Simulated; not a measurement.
# EuRhPb4Si2, PBE: a self-consistent calculation at fixed positions

Program: an electronic-structure code (development build), plane waves with its own PAW datasets. The cell is a known structure type with other elements put in, at an estimated volume. It was generated, and needn't be a real material.

## Input

Lengths are in Å, energies in eV and positions fractional. Keys for the starting density, mixing and convergence are left out.

```yaml
crystal:
  lattice:
    - [4.80590113, 0.0, 0.0]
    - [0.0, 4.80590113, 0.0]
    - [0.0, 0.0, 9.53929966]
  atoms:
    - { symbol: Eu, position: [0.0, 0.0, 0.5] }
    - { symbol: Rh, position: [0.0, 0.0, 0.0] }
    - { symbol: Pb, position: [0.0, 0.5, 0.168] }
    - { symbol: Pb, position: [0.5, 0.0, 0.168] }
    - { symbol: Pb, position: [0.0, 0.5, 0.832] }
    - { symbol: Pb, position: [0.5, 0.0, 0.832] }
    - { symbol: Si, position: [0.5, 0.5, 0.3574] }
    - { symbol: Si, position: [0.5, 0.5, 0.6426] }
kpoints:
  mp_grid: { grid: [4, 4, 2], shift: [0.0, 0.0, 0.5] }
magnetization:
  spin_polarized: true
scf:
  occupations: { method: fermi_dirac, width: 0.064 }
hamiltonian:
  pseudopotentials: { kind: paw }
  xc: pbe
basis:
  ecutwfc: 420
```

## Result

- Free energy: -64066.6786 eV per cell, -8008.3348 eV per atom (its zero depends on the PAW datasets)
- Energy extrapolated to zero smearing: -64066.6636 eV per cell
- Valence electrons: 98
- k-points at the start of the run: 6
- Spin: collinear
- Total spin moment of the cell: about 7.1 μB

Electrons near each atom are the smooth valence density's integral over a sphere (radii in Å: Eu 1.40, Rh 1.40, Pb 1.40, Si 1.40). The spheres may overlap, only waves up to 11 Å⁻¹ are summed, and the values aren't ionic charges. The spin moments are the program's own, from other spheres that don't overlap.

| Atom | Electrons | Spin moment, μB |
|---|---|---|
| Eu 1 | 14.69 | 6.93 |
| Rh 2 | 16.22 | 0.02 |
| Pb 3 | 12.05 | 0.00 |
| Pb 4 | 12.05 | 0.00 |
| Pb 5 | 12.05 | 0.00 |
| Pb 6 | 12.05 | 0.00 |
| Si 7 | 3.00 | -0.01 |
| Si 8 | 3.00 | -0.01 |

Long-wave Fourier components of the smooth valence density, as its integral over the cell times exp(-iG·r), in electrons:

| h k l | d, Å | Re | Im |
|---|---|---|---|
| 0 0 1 | 9.539 | 21.6 | 0.00 |
| 0 1 0 | 4.806 | 22.3 | 0.00 |
| 1 0 0 | 4.806 | 22.3 | 0.00 |
| 0 0 2 | 4.770 | 4.23 | 0.00 |
| 0 1 1 | 4.292 | 3.88 | 0.00 |
| 0 1 -1 | 4.292 | 3.88 | 0.00 |
| 1 0 1 | 4.292 | 3.88 | 0.00 |
| 1 0 -1 | 4.292 | 3.88 | 0.00 |
| 1 1 0 | 3.398 | -8.36 | 0.00 |
| 1 -1 0 | 3.398 | -8.36 | 0.00 |
| 0 1 2 | 3.385 | 23.1 | 0.00 |
| 0 1 -2 | 3.385 | 23.1 | 0.00 |
| 1 0 2 | 3.385 | 23.1 | 0.00 |
| 1 0 -2 | 3.385 | 23.1 | 0.00 |

This state isn't known to be the ground state.
